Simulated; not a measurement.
# Nb2Se2C, a composed functional: a self-consistent calculation at fixed positions

Program: an electronic-structure code (development build), plane waves with its own PAW datasets. The cell is a known structure type with other elements put in, then strained and with its atoms displaced. It was generated, and needn't be a real material.

## Input

Lengths are in Å, energies in eV and positions fractional. Keys for the starting density, mixing and convergence are left out.

```yaml
crystal:
  lattice:
    - [1.798273, 3.077597, -0.034414]
    - [-1.714513, 3.029238, 0.002809]
    - [-0.124428, -2.08292, 8.976164]
  atoms:
    - { symbol: Nb, position: [0.326997, 0.403601, 0.119183], spin: 1.0 }
    - { symbol: Nb, position: [0.629971, 0.67022, 0.866879], spin: 1.0 }
    - { symbol: Se, position: [0.181541, 0.253683, 0.692221] }
    - { symbol: Se, position: [0.775597, 0.77592, 0.307207] }
    - { symbol: C, position: [0.013368, 0.041341, 0.023294] }
kpoints:
  mp_grid: { grid: [4, 4, 1], shift: [0, 0, 0] }
magnetization:
  spin_polarized: true
scf:
  occupations: { method: fermi_dirac }
hamiltonian:
  pseudopotentials: { kind: paw }
  xc:
    exchange: pbe
    correlation: pbe
    exx: { coeff: 0.158, omega: 0.204 }
basis:
  ecutwfc: 420
```

## Result

The hybrid ran on the mesh above. Its free energy and density were then corrected to a 6×6×2 mesh, by adding the change that a PBE run showed between the two meshes.

- Free energy: -20300.9796 eV per cell, -4060.1959 eV per atom (its zero depends on the PAW datasets)
- Valence electrons: 62
- k-points at the start of the run: 10
- Spin: collinear, with every site's spin moment under 0.01 μB

Electrons near each atom are the smooth valence density's integral over a sphere (radii in Å: Nb 1.40, Se 1.40, C 1.06). The spheres may overlap, only waves up to 11 Å⁻¹ are summed, and the values aren't ionic charges.

| Atom | Electrons |
|---|---|
| Nb 1 | 11.56 |
| Nb 2 | 11.33 |
| Se 3 | 15.20 |
| Se 4 | 15.07 |
| C 5 | 3.85 |

Long-wave Fourier components of the smooth valence density, as its integral over the cell times exp(-iG·r), in electrons:

| h k l | d, Å | Re | Im |
|---|---|---|---|
| 0 0 1 | 8.964 | 9.64 | 0.15 |
| 0 0 2 | 4.482 | -17.0 | -1.00 |
| 1 0 0 | 3.052 | 0.94 | -0.47 |
| 1 1 -1 | 3.036 | -9.19 | 1.14 |
| 1 0 -1 | 3.018 | -16.8 | -2.55 |
| 0 1 0 | 2.994 | -4.93 | 1.28 |
| 0 0 3 | 2.988 | 11.7 | -2.19 |
| 1 1 0 | 2.970 | -20.9 | -1.35 |
| 0 1 -1 | 2.928 | -17.4 | 1.44 |
| 1 1 -2 | 2.790 | 9.83 | 2.83 |
| 1 0 1 | 2.776 | 6.46 | -0.46 |
| 0 1 1 | 2.760 | 8.69 | -0.30 |
| 1 0 -2 | 2.701 | 20.1 | 1.98 |
| 1 1 1 | 2.643 | 21.1 | -0.73 |

This state isn't known to be the ground state.
